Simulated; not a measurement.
# B4Na4Pt4Pb2F2Br2, PBE: a self-consistent calculation at fixed positions

Program: an electronic-structure code (development build), plane waves with its own PAW datasets. The cell is a stack of two films. It was generated, and needn't be a real material.

## Input

Lengths are in Å, energies in eV and positions fractional. Keys for the starting density, mixing and convergence are left out.

```yaml
crystal:
  lattice:
    - [7.362632, 0.124696, 0.072316]
    - [-0.066656, -3.792819, -0.034397]
    - [0.108137, 0.096223, 10.867356]
  atoms:
    - { symbol: B, position: [0.816089, 0.566407, 0.49293] }
    - { symbol: B, position: [0.272538, 0.093522, 0.489389] }
    - { symbol: B, position: [0.04616, 0.54086, 0.237488] }
    - { symbol: B, position: [0.553351, 0.141467, 0.231324] }
    - { symbol: Na, position: [0.345067, 0.582206, 0.098609] }
    - { symbol: Na, position: [0.812611, 0.054842, 0.36268] }
    - { symbol: Na, position: [0.519974, 0.531202, 0.360334] }
    - { symbol: Na, position: [0.002865, 0.090657, 0.078062] }
    - { symbol: Pt, position: [0.730776, 0.596853, 0.16586] }
    - { symbol: Pt, position: [0.249851, 0.019417, 0.277613] }
    - { symbol: Pt, position: [0.148209, 0.545756, 0.457347] }
    - { symbol: Pt, position: [0.599267, 0.07977, 0.004445] }
    - { symbol: Pb, position: [0.654891, 0.075241, 0.634477] }
    - { symbol: Pb, position: [0.277894, 0.587097, 0.852381] }
    - { symbol: F, position: [0.472031, 0.557467, 0.6348] }
    - { symbol: F, position: [0.458627, 0.075601, 0.846884] }
    - { symbol: Br, position: [0.117461, 0.043615, 0.644281] }
    - { symbol: Br, position: [0.813891, 0.513592, 0.856602] }
kpoints:
  mp_grid: { grid: [3, 5, 2], shift: [0.0, 0.5, 0.5] }
magnetization:
  spin_polarized: false
scf:
  occupations: { method: fermi_dirac }
  lower_state_search: "off"
hamiltonian:
  pseudopotentials: { kind: paw }
  xc: pbe
basis:
  ecutwfc: 420
```

## Result

- Free energy: -87648.6907 eV per cell, -4869.3717 eV per atom (its zero depends on the PAW datasets)
- Energy extrapolated to zero smearing: -87648.5721 eV per cell
- Valence electrons: 176
- k-points at the start of the run: 15
- Spin: not polarised

Electrons near each atom are the smooth valence density's integral over a sphere (radii in Å: B 1.15, Na 1.40, Pt 1.40, Pb 1.40, F 0.96, Br 1.40). The spheres may overlap, only waves up to 11 Å⁻¹ are summed, and the values aren't ionic charges.

| Atom | Electrons |
|---|---|
| B 1 | 2.32 |
| B 2 | 2.93 |
| B 3 | 2.36 |
| B 4 | 2.57 |
| Na 5 | 8.66 |
| Na 6 | 8.65 |
| Na 7 | 8.79 |
| Na 8 | 8.46 |
| Pt 9 | 16.96 |
| Pt 10 | 17.02 |
| Pt 11 | 17.13 |
| Pt 12 | 16.98 |
| Pb 13 | 11.94 |
| Pb 14 | 11.90 |
| F 15 | 6.68 |
| F 16 | 6.76 |
| Br 17 | 6.21 |
| Br 18 | 6.05 |

Long-wave Fourier components of the smooth valence density, as its integral over the cell times exp(-iG·r), in electrons:

| h k l | d, Å | Re | Im |
|---|---|---|---|
| 0 0 1 | 10.864 | 3.34 | -24.0 |
| 1 0 0 | 7.358 | -21.7 | -5.20 |
| 1 0 1 | 6.148 | -13.9 | 3.80 |
| 1 0 -1 | 6.039 | -14.8 | 22.6 |
| 0 0 2 | 5.432 | 0.77 | -0.88 |
| 1 0 2 | 4.411 | 23.8 | 6.42 |
| 1 0 -2 | 4.331 | -16.7 | 0.77 |
| 0 1 0 | 3.791 | -0.32 | -0.05 |
| 2 0 0 | 3.679 | -21.6 | -18.8 |
| 0 0 3 | 3.622 | 2.33 | -1.97 |
| 0 1 -1 | 3.599 | 3.70 | -2.85 |
| 0 1 1 | 3.560 | 12.7 | -1.08 |
| 2 0 1 | 3.505 | 2.95 | 25.7 |
| 2 0 -1 | 3.465 | 5.18 | -4.66 |

This state isn't known to be the ground state.
